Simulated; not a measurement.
# Co2P2Er, PBE +U: a self-consistent calculation at fixed positions

Program: an electronic-structure code (development build), plane waves with its own PAW datasets. The cell is a known structure type with other elements put in, then strained and with its atoms displaced. It was generated, and needn't be a real material.

## Input

Lengths are in Å, energies in eV and positions fractional. Keys for the starting density, mixing and convergence are left out.

```yaml
crystal:
  lattice:
    - [0.005843, 3.88577, -0.02331]
    - [3.86594, 0.005843, 0.016517]
    - [1.915779, 1.97419, -4.709353]
  atoms:
    - { symbol: Co, position: [0.714076, 0.263887, 0.502714] }
    - { symbol: Co, position: [0.275845, 0.79974, 0.506483] }
    - { symbol: P, position: [0.406462, 0.361523, 0.275381] }
    - { symbol: P, position: [0.678786, 0.635109, 0.754844] }
    - { symbol: Er, position: [0.994473, 0.001249, 0.018363] }
kpoints:
  mp_grid: { grid: [5, 5, 4], shift: [0.5, 0.5, 0.0] }
magnetization:
  spin_polarized: false
scf:
  occupations: { method: fermi_dirac }
hamiltonian:
  pseudopotentials: { kind: paw }
  xc: pbe
  hubbard:
    projectors: all-electron-ortho-atomic
    sites: [{ species: P, l: p, u_eff: 1.29 }]
basis:
  ecutwfc: 420
```

## Result

- Free energy: -23851.9966 eV per cell, -4770.3993 eV per atom (its zero depends on the PAW datasets)
- Energy extrapolated to zero smearing: -23851.6804 eV per cell
- Valence electrons: 66
- k-points at the start of the run: 51
- Spin: not polarised

Electrons near each atom are the smooth valence density's integral over a sphere (radii in Å: Co 1.39, P 1.39, Er 1.40). The spheres may overlap, only waves up to 11 Å⁻¹ are summed, and the values aren't ionic charges.

| Atom | Electrons |
|---|---|
| Co 1 | 17.45 |
| Co 2 | 17.43 |
| P 3 | 5.54 |
| P 4 | 5.03 |
| Er 5 | 20.11 |

Eigenvalues of the Hubbard occupation matrices (for one spin):

- P 3 3p: 0.54 0.63 0.63
- P 4 3p: 0.54 0.64 0.65

Long-wave Fourier components of the smooth valence density, as the integral over the cell of the density times exp(-iG·r), in electrons:

| h k l | d, Å | Re | Im |
|---|---|---|---|
| 0 0 1 | 4.706 | -12.2 | -1.20 |
| 1 0 1 | 3.607 | 18.5 | -0.01 |
| 0 1 0 | 3.587 | 16.0 | -0.78 |
| 1 0 0 | 3.576 | 7.73 | 1.26 |
| 0 1 1 | 3.565 | 9.20 | -0.91 |
| 1 1 1 | 2.745 | -6.16 | 2.26 |
| 1 -1 0 | 2.736 | -7.00 | -5.81 |
| 1 0 2 | 2.455 | 8.78 | -3.03 |
| 0 1 -1 | 2.446 | 11.8 | 1.93 |
| 1 0 -1 | 2.427 | 17.8 | 1.82 |
| 0 1 2 | 2.426 | 16.4 | -3.97 |
| 1 -1 1 | 2.381 | 33.4 | 3.67 |
| 1 1 2 | 2.373 | 32.1 | -7.07 |
| 1 1 0 | 2.368 | 32.4 | -3.08 |

This state isn't known to be the ground state. Spin polarisation was switched off, and a magnetic state may lie much lower.
